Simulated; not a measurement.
# I2Se2Pr2, a composed functional: a self-consistent calculation at fixed positions

Program: an electronic-structure code (development build), plane waves with its own PAW datasets. The cell is a known structure type with other elements put in, at an estimated volume. It was generated, and needn't be a real material.

## Input

Lengths are in Å, energies in eV and positions fractional. Keys for the starting density, mixing and convergence are left out.

```yaml
crystal:
  lattice:
    - [4.625493, 0.0, 0.0]
    - [-2.312746, 4.005799, 0.0]
    - [0.0, -2.670529, 11.101865]
  atoms:
    - { symbol: I, position: [0.1159, 0.2318, 0.3477] }
    - { symbol: I, position: [0.8841, 0.7682, 0.6523] }
    - { symbol: Se, position: [0.3017, 0.6034, 0.9051] }
    - { symbol: Se, position: [0.6983, 0.3966, 0.0949] }
    - { symbol: Pr, position: [0.3885, 0.777, 0.1655] }
    - { symbol: Pr, position: [0.6115, 0.223, 0.8345] }
kpoints:
  mp_grid: { grid: [5, 5, 2], shift: [0.0, 0.0, 0.5] }
magnetization:
  spin_polarized: false
scf:
  occupations: { method: fermi_dirac, width: 0.0889 }
  lower_state_search: "off"
hamiltonian:
  pseudopotentials: { kind: paw }
  xc: { exchange: { rpbe: 0.31, rpw86: 0.69 }, correlation: pbe }
basis:
  ecutwfc: 420
```

## Result

- Free energy: -40057.0483 eV per cell, -6676.1747 eV per atom (its zero depends on the PAW datasets)
- Energy extrapolated to zero smearing: -40056.6157 eV per cell
- Valence electrons: 92
- k-points at the start of the run: 15
- Spin: not polarised

Electrons near each atom are the smooth valence density's integral over a sphere (radii in Å: I 1.40, Se 1.40, Pr 1.40). The spheres may overlap, only waves up to 11 Å⁻¹ are summed, and the values aren't ionic charges.

| Atom | Electrons |
|---|---|
| I 1 | 15.10 |
| I 2 | 15.10 |
| Se 3 | 15.25 |
| Se 4 | 15.25 |
| Pr 5 | 10.45 |
| Pr 6 | 10.45 |

Long-wave Fourier components of the smooth valence density, as its integral over the cell times exp(-iG·r), in electrons:

| h k l | d, Å | Re | Im |
|---|---|---|---|
| 0 0 1 | 11.102 | 19.0 | 0.00 |
| 0 0 2 | 5.551 | -8.58 | 0.00 |
| 1 0 0 | 3.977 | -1.37 | 0.00 |
| 0 1 -1 | 3.977 | -1.37 | 0.00 |
| 1 -1 0 | 3.977 | -1.37 | 0.00 |
| 0 1 0 | 3.895 | -14.8 | 0.00 |
| 1 0 -1 | 3.895 | -14.8 | 0.00 |
| 1 -1 1 | 3.895 | -14.8 | 0.00 |
| 0 0 3 | 3.701 | 3.07 | 0.00 |
| 0 1 -2 | 3.610 | -29.4 | 0.00 |
| 1 0 1 | 3.610 | -29.4 | 0.00 |
| 1 -1 -1 | 3.610 | -29.4 | 0.00 |
| 0 1 1 | 3.433 | -31.2 | 0.00 |
| 1 0 -2 | 3.433 | -31.2 | 0.00 |

This state isn't known to be the ground state.
